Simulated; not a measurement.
# Pt4Sn4, BLYP: a self-consistent calculation at fixed positions

Program: an electronic-structure code (development build), plane waves with its own PAW datasets. The cell is strained, with displaced atoms. It was generated, and needn't be a real material.

## Input

Lengths are in Å, energies in eV and positions fractional. Keys for the starting density, mixing and convergence are left out.

```yaml
crystal:
  lattice:
    - [2.038753, 3.780567, -5.374185]
    - [-2.010103, 3.721624, -0.027679]
    - [2.195997, 3.786547, 5.43735]
  atoms:
    - { symbol: Pt, position: [0.978781, 0.023535, 0.973291] }
    - { symbol: Pt, position: [0.503727, 0.998125, 0.510372] }
    - { symbol: Pt, position: [0.251595, 0.987622, 0.757179] }
    - { symbol: Pt, position: [0.75024, 0.000386, 0.226477] }
    - { symbol: Sn, position: [0.028749, 0.337203, 0.289155] }
    - { symbol: Sn, position: [0.541022, 0.3305, 0.785273] }
    - { symbol: Sn, position: [0.431395, 0.690757, 0.196041] }
    - { symbol: Sn, position: [0.928115, 0.714991, 0.687581] }
kpoints:
  mp_grid: { grid: [3, 5, 3], shift: [0.5, 0.5, 0.0] }
magnetization:
  spin_polarized: false
scf:
  occupations: { method: methfessel_paxton, width: 0.0362 }
  lower_state_search: "off"
hamiltonian:
  pseudopotentials: { kind: paw }
  xc: blyp
basis:
  ecutwfc: 420
```

## Result

- Free energy: -74362.0016 eV per cell, -9295.2502 eV per atom (its zero depends on the PAW datasets)
- Energy extrapolated to zero smearing: -74362.0017 eV per cell
- Valence electrons: 128
- k-points at the start of the run: 23
- Spin: not polarised

Electrons near each atom are the smooth valence density's integral over a sphere (radii in Å: Pt 1.40, Sn 1.40). The spheres may overlap, only waves up to 11 Å⁻¹ are summed, and the values aren't ionic charges.

| Atom | Electrons |
|---|---|
| Pt 1 | 17.21 |
| Pt 2 | 17.15 |
| Pt 3 | 17.12 |
| Pt 4 | 17.14 |
| Sn 5 | 12.29 |
| Sn 6 | 12.40 |
| Sn 7 | 12.28 |
| Sn 8 | 12.35 |

Long-wave Fourier components of the smooth valence density, as its integral over the cell times exp(-iG·r), in electrons:

| h k l | d, Å | Re | Im |
|---|---|---|---|
| 0 0 1 | 6.135 | 1.99 | 3.69 |
| 1 0 0 | 5.989 | -0.18 | 3.58 |
| 1 0 -1 | 5.404 | 1.54 | 1.89 |
| 1 1 0 | 3.953 | 2.17 | 0.64 |
| 0 1 1 | 3.914 | 1.36 | 2.35 |
| 1 1 1 | 3.751 | 32.0 | 1.95 |
| 1 0 1 | 3.660 | 28.2 | -0.14 |
| 0 1 0 | 3.571 | 35.1 | 0.94 |
| 1 0 -2 | 3.266 | -4.10 | -3.50 |
| 2 0 -1 | 3.200 | -3.68 | 1.34 |
| 0 1 2 | 3.082 | 28.4 | -1.88 |
| 2 1 0 | 3.081 | -29.0 | -2.77 |
| 0 0 2 | 3.067 | -27.3 | -3.58 |
| 1 1 -1 | 3.014 | 29.4 | -3.09 |

This state isn't known to be the ground state.
